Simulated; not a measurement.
# SnCs2I6, a composed functional: a self-consistent calculation at fixed positions

Program: an electronic-structure code (development build), plane waves with its own PAW datasets. The cell is strained, with displaced atoms. It was generated, and needn't be a real material.

## Input

Lengths are in Å, energies in eV and positions fractional. Keys for the starting density, mixing and convergence are left out.

```yaml
crystal:
  lattice:
    - [0.000169, 5.793046, 5.791771]
    - [5.793801, 0.000751, 5.79119]
    - [5.793388, 5.79205, 0.001165]
  atoms:
    - { symbol: Sn, position: [0.002534, 0.009086, 0.967318] }
    - { symbol: Cs, position: [0.275484, 0.231914, 0.2527] }
    - { symbol: Cs, position: [0.754031, 0.765282, 0.750285] }
    - { symbol: I, position: [0.765156, 0.228861, 0.247352] }
    - { symbol: I, position: [0.236807, 0.748731, 0.246834] }
    - { symbol: I, position: [0.230341, 0.806177, 0.749197] }
    - { symbol: I, position: [0.748802, 0.237272, 0.774405] }
    - { symbol: I, position: [0.244288, 0.276779, 0.730981] }
    - { symbol: I, position: [0.751293, 0.740705, 0.26642] }
kpoints:
  mp_grid: { grid: [3, 3, 3], shift: [0.0, 0.0, 0.0] }
magnetization:
  spin_polarized: false
scf:
  occupations: { method: methfessel_paxton, width: 0.0105 }
  lower_state_search: "off"
hamiltonian:
  pseudopotentials: { kind: paw }
  xc: { exchange: r2scan, correlation: pbe }
basis:
  ecutwfc: 500
```

## Result

- Free energy: -62583.7150 eV per cell, -6953.7461 eV per atom (its zero depends on the PAW datasets)
- Energy extrapolated to zero smearing: -62583.7150 eV per cell
- Valence electrons: 134
- k-points at the start of the run: 14
- Spin: not polarised

Electrons near each atom are the smooth valence density's integral over a sphere (radii in Å: Sn 1.40, Cs 1.40, I 1.40). The spheres may overlap, only waves up to 11 Å⁻¹ are summed, and the values aren't ionic charges.

| Atom | Electrons |
|---|---|
| Sn 1 | 12.25 |
| Cs 2 | 6.69 |
| Cs 3 | 6.69 |
| I 4 | 15.11 |
| I 5 | 15.11 |
| I 6 | 15.25 |
| I 7 | 15.19 |
| I 8 | 15.11 |
| I 9 | 15.11 |

Long-wave Fourier components of the smooth valence density, as its integral over the cell times exp(-iG·r), in electrons:

| h k l | d, Å | Re | Im |
|---|---|---|---|
| 1 1 1 | 6.689 | 19.1 | 1.14 |
| 1 0 0 | 6.689 | 16.3 | 0.04 |
| 0 1 0 | 6.688 | 18.4 | -1.23 |
| 0 0 1 | 6.687 | 11.2 | 2.02 |
| 0 1 1 | 5.793 | 28.9 | 2.50 |
| 1 0 1 | 5.792 | 27.6 | 5.47 |
| 1 1 0 | 5.791 | 27.4 | 1.25 |
| 1 -1 0 | 4.096 | -4.47 | -1.78 |
| 1 1 2 | 4.096 | -5.91 | 4.66 |
| 1 2 1 | 4.096 | -3.62 | 8.35 |
| 2 1 1 | 4.096 | -5.96 | -3.59 |
| 1 0 -1 | 4.096 | -6.14 | -0.45 |
| 0 1 -1 | 4.095 | -6.23 | -6.59 |
| 1 2 2 | 3.494 | 4.69 | 4.00 |

This state isn't known to be the ground state.
